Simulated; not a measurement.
# GeAg2S4Ba, PBE with spin-orbit coupling: a self-consistent calculation at fixed positions

Program: an electronic-structure code (development build), plane waves with its own PAW datasets. The cell matches entry 7209358 of the Crystallography Open Database, at 0.993 times its volume per atom.

## Input

Lengths are in Å, energies in eV and positions fractional. Keys for the starting density, mixing and convergence are left out.

```yaml
crystal:
  lattice:
    - [-3.405428, 3.405428, 3.998435]
    - [3.405428, -3.405428, 3.998435]
    - [3.405428, 3.405428, -3.998435]
  atoms:
    - { symbol: Ge, position: [0.5, 0.5, 0.0] }
    - { symbol: Ag, position: [0.75, 0.25, 0.5] }
    - { symbol: Ag, position: [0.25, 0.75, 0.5] }
    - { symbol: S, position: [0.5323, 0.5323, 0.3766] }
    - { symbol: S, position: [0.4677, 0.8443, 0.0] }
    - { symbol: S, position: [0.1557, 0.1557, 0.6234] }
    - { symbol: S, position: [0.8443, 0.4677, 0.0] }
    - { symbol: Ba, position: [0.0, 0.0, 0.0] }
kpoints:
  mp_grid: { grid: [4, 4, 4], shift: [0.5, 0.5, 0.5] }
magnetization:
  noncollinear: true
  spin_orbit: true
scf:
  occupations: { method: fermi_dirac }
hamiltonian:
  pseudopotentials: { kind: paw_fr }
  xc: pbe
basis:
  ecutwfc: 420
```

## Result

- Free energy: -29049.6609 eV per cell, -3631.2076 eV per atom (its zero depends on the PAW datasets)
- Energy extrapolated to zero smearing: -29049.6607 eV per cell
- Valence electrons: 86
- k-points at the start of the run: 64 (the crystal's symmetry wasn't imposed)
- Spin: spinor wavefunctions, with every site's spin moment under 0.01 μB

Electrons near each atom are the smooth valence density's integral over a sphere (radii in Å: Ge 1.40, Ag 1.40, S 1.32, Ba 1.40). The spheres may overlap, only waves up to 11 Å⁻¹ are summed, and the values aren't ionic charges.

| Atom | Electrons |
|---|---|
| Ge 1 | 13.46 |
| Ag 2 | 17.98 |
| Ag 3 | 17.98 |
| S 4 | 5.42 |
| S 5 | 5.42 |
| S 6 | 5.42 |
| S 7 | 5.42 |
| Ba 8 | 7.35 |

Long-wave Fourier components of the smooth valence density, as its integral over the cell times exp(-iG·r), in electrons:

| h k l | d, Å | Re | Im |
|---|---|---|---|
| 1 0 0 | 5.185 | -9.24 | 0.00 |
| 0 1 0 | 5.185 | -9.24 | 0.00 |
| 0 1 -1 | 5.185 | -9.24 | 0.00 |
| 1 0 -1 | 5.185 | -9.24 | 0.00 |
| 0 0 1 | 4.816 | -11.6 | 0.00 |
| 1 -1 0 | 4.816 | -11.6 | 0.00 |
| 1 1 -1 | 3.998 | -19.4 | 0.00 |
| 1 -1 1 | 3.405 | 32.7 | 0.00 |
| 1 -1 -1 | 3.405 | 32.7 | 0.00 |
| 0 2 -1 | 3.076 | 38.3 | 8.77 |
| 1 1 0 | 3.076 | 38.3 | -8.77 |
| 2 0 -1 | 3.076 | 38.3 | 8.77 |
| 1 1 -2 | 3.076 | 38.3 | -8.77 |
| 1 0 1 | 2.846 | -4.75 | 5.29 |

This state isn't known to be the ground state.
